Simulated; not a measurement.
# S6AuHf2, PBE0: a self-consistent calculation at fixed positions

Program: an electronic-structure code (development build), plane waves with its own PAW datasets. The cell is a known structure type with other elements put in, at an estimated volume. It was generated, and needn't be a real material.

## Input

Lengths are in Å, energies in eV and positions fractional. Keys for the starting density, mixing and convergence are left out.

```yaml
crystal:
  lattice:
    - [0.0, 3.312731, 0.0]
    - [5.966864, -1.656365, 0.0]
    - [-1.592196, 1.656365, -9.098012]
  atoms:
    - { symbol: S, position: [0.01129, 0.78154, 0.75896] }
    - { symbol: S, position: [0.98871, 0.21846, 0.24104] }
    - { symbol: Au, position: [0.0, 0.0, 0.0] }
    - { symbol: S, position: [0.78096, 0.68914, 0.12722] }
    - { symbol: S, position: [0.21904, 0.31086, 0.87278] }
    - { symbol: Hf, position: [0.31514, 0.92395, 0.29367] }
    - { symbol: Hf, position: [0.68486, 0.07605, 0.70633] }
    - { symbol: S, position: [0.34127, 0.22245, 0.53991] }
    - { symbol: S, position: [0.65873, 0.77755, 0.46009] }
kpoints:
  mp_grid: { grid: [4, 2, 1], shift: [0, 0, 0] }
magnetization:
  spin_polarized: false
scf:
  occupations: { method: fermi_dirac }
hamiltonian:
  pseudopotentials: { kind: paw }
  xc: pbe0
basis:
  ecutwfc: 420
```

## Result

The hybrid ran on the mesh above. Its free energy and density were then corrected to a 6×3×2 mesh, by adding the change that a PBE run showed between the two meshes.

- Free energy: -50012.8401 eV per cell, -5556.9822 eV per atom (its zero depends on the PAW datasets)
- Valence electrons: 107
- k-points at the start of the run: 6
- Spin: not polarised

Electrons near each atom are the smooth valence density's integral over a sphere (radii in Å: S 1.32, Au 1.40, Hf 1.40). The spheres may overlap, only waves up to 11 Å⁻¹ are summed, and the values aren't ionic charges.

| Atom | Electrons |
|---|---|
| S 1 | 5.44 |
| S 2 | 5.44 |
| Au 3 | 18.10 |
| S 4 | 5.48 |
| S 5 | 5.48 |
| Hf 6 | 24.16 |
| Hf 7 | 24.16 |
| S 8 | 5.40 |
| S 9 | 5.40 |

Long-wave Fourier components of the smooth valence density, as its integral over the cell times exp(-iG·r), in electrons:

| h k l | d, Å | Re | Im |
|---|---|---|---|
| 0 0 1 | 9.098 | 2.16 | 0.00 |
| 0 1 0 | 5.878 | 57.0 | 0.00 |
| 0 1 -1 | 5.378 | -17.9 | 0.00 |
| 0 1 1 | 4.590 | 19.6 | 0.00 |
| 0 0 2 | 4.549 | -22.4 | 0.00 |
| 0 1 -2 | 3.941 | -9.69 | 0.00 |
| 0 1 2 | 3.330 | -22.4 | 0.00 |
| 1 -1 1 | 3.166 | 1.59 | 0.00 |
| 1 0 0 | 3.166 | 1.59 | 0.00 |
| 1 0 1 | 3.116 | -5.93 | 0.00 |
| 1 -1 0 | 3.116 | -5.93 | 0.00 |
| 0 0 3 | 3.033 | 28.6 | 0.00 |
| 0 2 -1 | 2.949 | -15.3 | 0.00 |
| 0 2 0 | 2.939 | 18.2 | 0.00 |

This state isn't known to be the ground state.
